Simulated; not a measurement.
# CNa, PBE: a self-consistent calculation at fixed positions

Program: an electronic-structure code (development build), plane waves with its own PAW datasets. The cell is a known structure type with other elements put in, then strained and with its atoms displaced. It was generated, and needn't be a real material.

## Input

Lengths are in Å, energies in eV and positions fractional. Keys for the starting density, mixing and convergence are left out.

```yaml
crystal:
  lattice:
    - [0.003334, 2.384552, 2.48299]
    - [2.376016, 0.008975, 2.477349]
    - [2.467895, 2.47079, -0.082905]
  atoms:
    - { symbol: C, position: [0.018747, 0.99703, 0.020235] }
    - { symbol: Na, position: [0.514237, 0.491252, 0.465226] }
kpoints:
  mp_grid: { grid: [6, 6, 6], shift: [0.5, 0.5, 0.5] }
magnetization:
  spin_polarized: false
scf:
  occupations: { method: fermi_dirac }
  lower_state_search: "off"
hamiltonian:
  pseudopotentials: { kind: paw }
  xc: pbe
basis:
  ecutwfc: 420
```

## Result

- Free energy: -1732.1293 eV per cell, -866.0647 eV per atom (its zero depends on the PAW datasets)
- Energy extrapolated to zero smearing: -1732.0976 eV per cell
- Valence electrons: 13
- k-points at the start of the run: 108
- Spin: not polarised

Electrons near each atom are the smooth valence density's integral over a sphere (radii in Å: C 1.06, Na 1.40). The spheres may overlap, only waves up to 11 Å⁻¹ are summed, and the values aren't ionic charges.

| Atom | Electrons |
|---|---|
| C 1 | 3.15 |
| Na 2 | 8.61 |

Long-wave Fourier components of the smooth valence density, as its integral over the cell times exp(-iG·r), in electrons:

| h k l | d, Å | Re | Im |
|---|---|---|---|
| 0 0 1 | 2.934 | -4.31 | -1.71 |
| 1 1 1 | 2.808 | -4.39 | -1.65 |
| 1 0 0 | 2.798 | -4.43 | 0.34 |
| 0 1 0 | 2.790 | -4.43 | -0.32 |
| 1 1 0 | 2.519 | 7.85 | -0.38 |
| 1 0 1 | 2.421 | 7.50 | 0.37 |
| 0 1 1 | 2.418 | 7.36 | 1.43 |
| 1 0 -1 | 1.776 | 5.35 | -1.44 |
| 0 1 -1 | 1.773 | 5.49 | -0.66 |
| 1 1 2 | 1.745 | 5.02 | 1.59 |
| 2 1 1 | 1.720 | 5.31 | 0.19 |
| 1 2 1 | 1.715 | 5.21 | 0.95 |
| 1 -1 0 | 1.679 | 5.16 | -0.74 |
| 1 1 -1 | 1.542 | -3.54 | 1.06 |

This state isn't known to be the ground state.
